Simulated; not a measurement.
# Na2Se, PBE: a self-consistent calculation at fixed positions

Program: an electronic-structure code (development build), plane waves with its own PAW datasets. The cell is strained, with displaced atoms. It was generated, and needn't be a real material.

## Input

Lengths are in Å, energies in eV and positions fractional. Keys for the starting density, mixing and convergence are left out.

```yaml
crystal:
  lattice:
    - [0.002955, 3.45306, 3.435559]
    - [3.420967, 0.028582, 3.409931]
    - [3.435975, 3.442441, 0.013574]
  atoms:
    - { symbol: Na, position: [0.256336, 0.232149, 0.253135] }
    - { symbol: Na, position: [0.747606, 0.749077, 0.735531] }
    - { symbol: Se, position: [0.996005, 0.999357, 0.001953] }
kpoints:
  mp_grid: { grid: [5, 5, 5], shift: [0.5, 0.0, 0.5] }
magnetization:
  spin_polarized: false
scf:
  occupations: { method: fermi_dirac }
  lower_state_search: "off"
hamiltonian:
  pseudopotentials: { kind: paw }
  xc: pbe
basis:
  ecutwfc: 420
```

## Result

- Free energy: -8445.1210 eV per cell, -2815.0403 eV per atom (its zero depends on the PAW datasets)
- Energy extrapolated to zero smearing: -8445.1210 eV per cell
- Valence electrons: 34
- k-points at the start of the run: 63
- Spin: not polarised

Electrons near each atom are the smooth valence density's integral over a sphere (radii in Å: Na 1.40, Se 1.40). The spheres may overlap, only waves up to 11 Å⁻¹ are summed, and the values aren't ionic charges.

| Atom | Electrons |
|---|---|
| Na 1 | 8.26 |
| Na 2 | 8.26 |
| Se 3 | 15.05 |

Long-wave Fourier components of the smooth valence density, as its integral over the cell times exp(-iG·r), in electrons:

| h k l | d, Å | Re | Im |
|---|---|---|---|
| 1 1 1 | 3.973 | 13.3 | 0.25 |
| 1 0 0 | 3.968 | 12.4 | 0.33 |
| 0 0 1 | 3.952 | 12.0 | -0.19 |
| 0 1 0 | 3.929 | 13.6 | 0.09 |
| 1 0 1 | 3.433 | -2.05 | -0.17 |
| 0 1 1 | 3.427 | -2.04 | -1.42 |
| 1 1 0 | 3.416 | -2.10 | -0.30 |
| 2 1 1 | 2.436 | 21.3 | 1.23 |
| 1 1 2 | 2.432 | 21.2 | 1.46 |
| 1 0 -1 | 2.424 | 21.2 | -0.23 |
| 1 -1 0 | 2.419 | 21.2 | -0.66 |
| 1 2 1 | 2.415 | 21.1 | 1.89 |
| 0 1 -1 | 2.408 | 21.1 | 0.43 |
| 2 1 2 | 2.078 | 6.74 | 0.11 |

This state isn't known to be the ground state.
